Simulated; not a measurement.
# B2Pr2Pd6, PBE: a self-consistent calculation at fixed positions

Program: an electronic-structure code (development build), plane waves with its own PAW datasets. The cell matches entry 1511296 of the Crystallography Open Database, at 0.990 times its volume per atom.

## Input

Lengths are in Å, energies in eV and positions fractional. Keys for the starting density, mixing and convergence are left out.

```yaml
crystal:
  lattice:
    - [4.17988613, 4.17988613, 0.0]
    - [0.0, 4.17988613, 4.17988613]
    - [4.17988613, 0.0, 4.17988613]
  atoms:
    - { symbol: B, position: [0.25, 0.25, 0.25], spin: 0.0 }
    - { symbol: B, position: [0.75, 0.75, 0.75], spin: 0.0 }
    - { symbol: Pr, position: [0.0, 0.0, 0.0], spin: 2.0 }
    - { symbol: Pr, position: [0.5, 0.5, 0.5], spin: 2.0 }
    - { symbol: Pd, position: [0.0, 0.5, 0.0], spin: 1.0 }
    - { symbol: Pd, position: [0.5, 0.0, 0.5], spin: 1.0 }
    - { symbol: Pd, position: [0.0, 0.0, 0.5], spin: 1.0 }
    - { symbol: Pd, position: [0.5, 0.5, 0.0], spin: 1.0 }
    - { symbol: Pd, position: [0.0, 0.5, 0.5], spin: 1.0 }
    - { symbol: Pd, position: [0.5, 0.0, 0.0], spin: 1.0 }
kpoints:
  mp_grid: { grid: [4, 4, 4], shift: [0.0, 0.0, 0.0] }
magnetization:
  spin_polarized: true
scf:
  occupations: { method: methfessel_paxton, width: 0.049 }
hamiltonian:
  pseudopotentials: { kind: paw }
  xc: pbe
basis:
  ecutwfc: 420
```

## Result

- Free energy: -56021.7816 eV per cell, -5602.1782 eV per atom (its zero depends on the PAW datasets)
- Energy extrapolated to zero smearing: -56021.7820 eV per cell
- Valence electrons: 140
- k-points at the start of the run: 8
- Spin: collinear
- Total spin moment of the cell: about 4.6 μB

Electrons near each atom are the smooth valence density's integral over a sphere (radii in Å: B 1.15, Pr 1.40, Pd 1.40). The spheres may overlap, only waves up to 11 Å⁻¹ are summed, and the values aren't ionic charges. The spin moments are the program's own, from other spheres that don't overlap.

| Atom | Electrons | Spin moment, μB |
|---|---|---|
| B 1 | 3.38 | 0.02 |
| B 2 | 3.38 | 0.02 |
| Pr 3 | 10.61 | 2.08 |
| Pr 4 | 10.61 | 2.08 |
| Pd 5 | 17.67 | 0.01 |
| Pd 6 | 17.67 | 0.01 |
| Pd 7 | 17.67 | 0.01 |
| Pd 8 | 17.67 | 0.01 |
| Pd 9 | 17.67 | 0.01 |
| Pd 10 | 17.67 | 0.01 |

Long-wave Fourier components of the smooth valence density, as its integral over the cell times exp(-iG·r), in electrons:

| h k l | d, Å | Re | Im |
|---|---|---|---|
| 0 1 1 | 4.180 | -16.1 | 0.00 |
| 1 0 1 | 4.180 | -16.1 | 0.00 |
| 1 1 0 | 4.180 | -16.1 | 0.00 |
| 0 1 -1 | 2.956 | -9.36 | 0.00 |
| 1 0 -1 | 2.956 | -9.36 | 0.00 |
| 1 1 2 | 2.956 | -9.36 | 0.00 |
| 1 2 1 | 2.956 | -9.36 | 0.00 |
| 1 -1 0 | 2.956 | -9.36 | 0.00 |
| 2 1 1 | 2.956 | -9.36 | 0.00 |
| 0 0 2 | 2.413 | 62.7 | 0.00 |
| 0 2 0 | 2.413 | 62.7 | 0.00 |
| 2 0 0 | 2.413 | 62.7 | 0.00 |
| 2 2 2 | 2.413 | 62.7 | 0.00 |
| 0 2 2 | 2.090 | 53.8 | 0.00 |

This state isn't known to be the ground state. An open f shell has many self-consistent states, and a run often ends in a higher one.
